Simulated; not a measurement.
# Sb2AuEu2, PBE +U: a self-consistent calculation at fixed positions

Program: an electronic-structure code (development build), plane waves with its own PAW datasets. The cell is a crystal's, with a point defect. It was generated, and needn't be a real material.

## Input

Lengths are in Å, energies in eV and positions fractional. Keys for the starting density, mixing and convergence are left out.

```yaml
crystal:
  lattice:
    - [2.415192, 4.150527, -0.005149]
    - [-2.383604, 4.132289, -0.000808]
    - [-0.00789, -0.00625, 8.586557]
  atoms:
    - { symbol: Sb, position: [0.341926, 0.304743, 0.244076] }
    - { symbol: Sb, position: [0.67971, 0.643792, 0.798003] }
    - { symbol: Au, position: [0.330636, 0.302677, 0.767117] }
    - { symbol: Eu, position: [0.953495, 0.041059, 0.966627], spin: 7.0 }
    - { symbol: Eu, position: [0.053264, 0.966158, 0.499831], spin: -7.0 }
kpoints:
  mp_grid: { grid: [4, 4, 2], shift: [0.0, 0.0, 0.0] }
magnetization:
  spin_polarized: true
scf:
  occupations: { method: fermi_dirac }
hamiltonian:
  pseudopotentials: { kind: paw }
  xc: pbe
  hubbard: { projectors: atomic, sites: [{ species: Eu, l: f, u_eff: 2.44 }] }
basis:
  ecutwfc: 420
```

## Result

- Free energy: -43654.1766 eV per cell, -8730.8353 eV per atom (its zero depends on the PAW datasets)
- Energy extrapolated to zero smearing: -43654.1218 eV per cell
- Valence electrons: 83
- k-points at the start of the run: 20
- Spin: collinear
- Total spin moment of the cell: about -0.1 μB

Electrons near each atom are the smooth valence density's integral over a sphere (radii in Å: Sb 1.40, Au 1.40, Eu 1.40). The spheres may overlap, only waves up to 11 Å⁻¹ are summed, and the values aren't ionic charges. The spin moments are the program's own, from other spheres that don't overlap.

| Atom | Electrons | Spin moment, μB |
|---|---|---|
| Sb 1 | 13.00 | -0.01 |
| Sb 2 | 13.27 | 0.00 |
| Au 3 | 17.88 | 0.00 |
| Eu 4 | 14.85 | 6.77 |
| Eu 5 | 14.73 | -6.92 |

Long-wave Fourier components of the smooth valence density, as its integral over the cell times exp(-iG·r), in electrons:

| h k l | d, Å | Re | Im |
|---|---|---|---|
| 0 0 1 | 8.586 | 6.28 | 20.2 |
| 0 0 2 | 4.293 | -11.4 | 13.9 |
| 1 0 0 | 4.166 | 5.26 | -12.5 |
| 1 1 0 | 4.141 | 2.79 | 8.65 |
| 0 1 0 | 4.138 | 8.28 | -16.1 |
| 1 0 -1 | 3.752 | 4.14 | 11.2 |
| 1 0 1 | 3.745 | -8.83 | 5.35 |
| 1 1 -1 | 3.732 | -9.73 | 5.27 |
| 0 1 1 | 3.729 | -6.94 | -9.35 |
| 1 1 1 | 3.728 | 4.20 | -4.52 |
| 0 1 -1 | 3.727 | 1.15 | 0.19 |
| 1 0 -2 | 2.993 | 35.2 | 9.19 |
| 1 0 2 | 2.986 | 27.0 | 10.9 |
| 1 1 -2 | 2.983 | 31.6 | -10.2 |

This state isn't known to be the ground state.
